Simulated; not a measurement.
# FLi2, PBE: a self-consistent calculation at fixed positions

Program: an electronic-structure code (development build), plane waves with its own PAW datasets. The cell is a known structure type with other elements put in, then strained and with its atoms displaced. It was generated, and needn't be a real material.

## Input

Lengths are in Å, energies in eV and positions fractional. Keys for the starting density, mixing and convergence are left out.

```yaml
crystal:
  lattice:
    - [0.009038, 2.69734, 2.770752]
    - [2.6248, 0.07814, 2.70165]
    - [2.701133, 2.704571, 0.001807]
  atoms:
    - { symbol: F, position: [0.019458, 0.975535, 0.980442] }
    - { symbol: Li, position: [0.220023, 0.266192, 0.242125] }
    - { symbol: Li, position: [0.734536, 0.75987, 0.761616] }
kpoints:
  mp_grid: { grid: [6, 6, 6], shift: [0.0, 0.5, 0.5] }
magnetization:
  spin_polarized: false
scf:
  occupations: { method: gaussian, width: 0.0265 }
  lower_state_search: "off"
hamiltonian:
  pseudopotentials: { kind: paw }
  xc: pbe
basis:
  ecutwfc: 420
```

## Result

- Free energy: -1219.2640 eV per cell, -406.4213 eV per atom (its zero depends on the PAW datasets)
- Energy extrapolated to zero smearing: -1219.2635 eV per cell
- Valence electrons: 13
- k-points at the start of the run: 108
- Spin: not polarised

Electrons near each atom are the smooth valence density's integral over a sphere (radii in Å: F 0.96, Li 1.40). The spheres may overlap, only waves up to 11 Å⁻¹ are summed, and the values aren't ionic charges.

| Atom | Electrons |
|---|---|
| F 1 | 6.65 |
| Li 2 | 2.65 |
| Li 3 | 2.63 |

Long-wave Fourier components of the smooth valence density, as its integral over the cell times exp(-iG·r), in electrons:

| h k l | d, Å | Re | Im |
|---|---|---|---|
| 1 1 1 | 3.134 | 5.17 | 0.84 |
| 0 0 1 | 3.131 | 5.73 | 0.68 |
| 1 0 0 | 3.118 | 5.66 | -0.66 |
| 0 1 0 | 3.014 | 5.31 | 0.85 |
| 1 1 0 | 2.734 | 1.78 | -0.04 |
| 1 0 1 | 2.660 | 1.77 | -0.44 |
| 0 1 1 | 2.657 | 1.53 | 1.73 |
| 2 1 1 | 1.933 | 6.66 | 0.68 |
| 1 0 -1 | 1.930 | 6.59 | -0.47 |
| 1 1 2 | 1.911 | 6.50 | 1.13 |
| 0 1 -1 | 1.881 | 6.55 | -0.09 |
| 1 2 1 | 1.881 | 6.38 | 1.02 |
| 1 -1 0 | 1.850 | 6.25 | -0.34 |
| 2 1 0 | 1.659 | 2.88 | -0.32 |

This state isn't known to be the ground state.
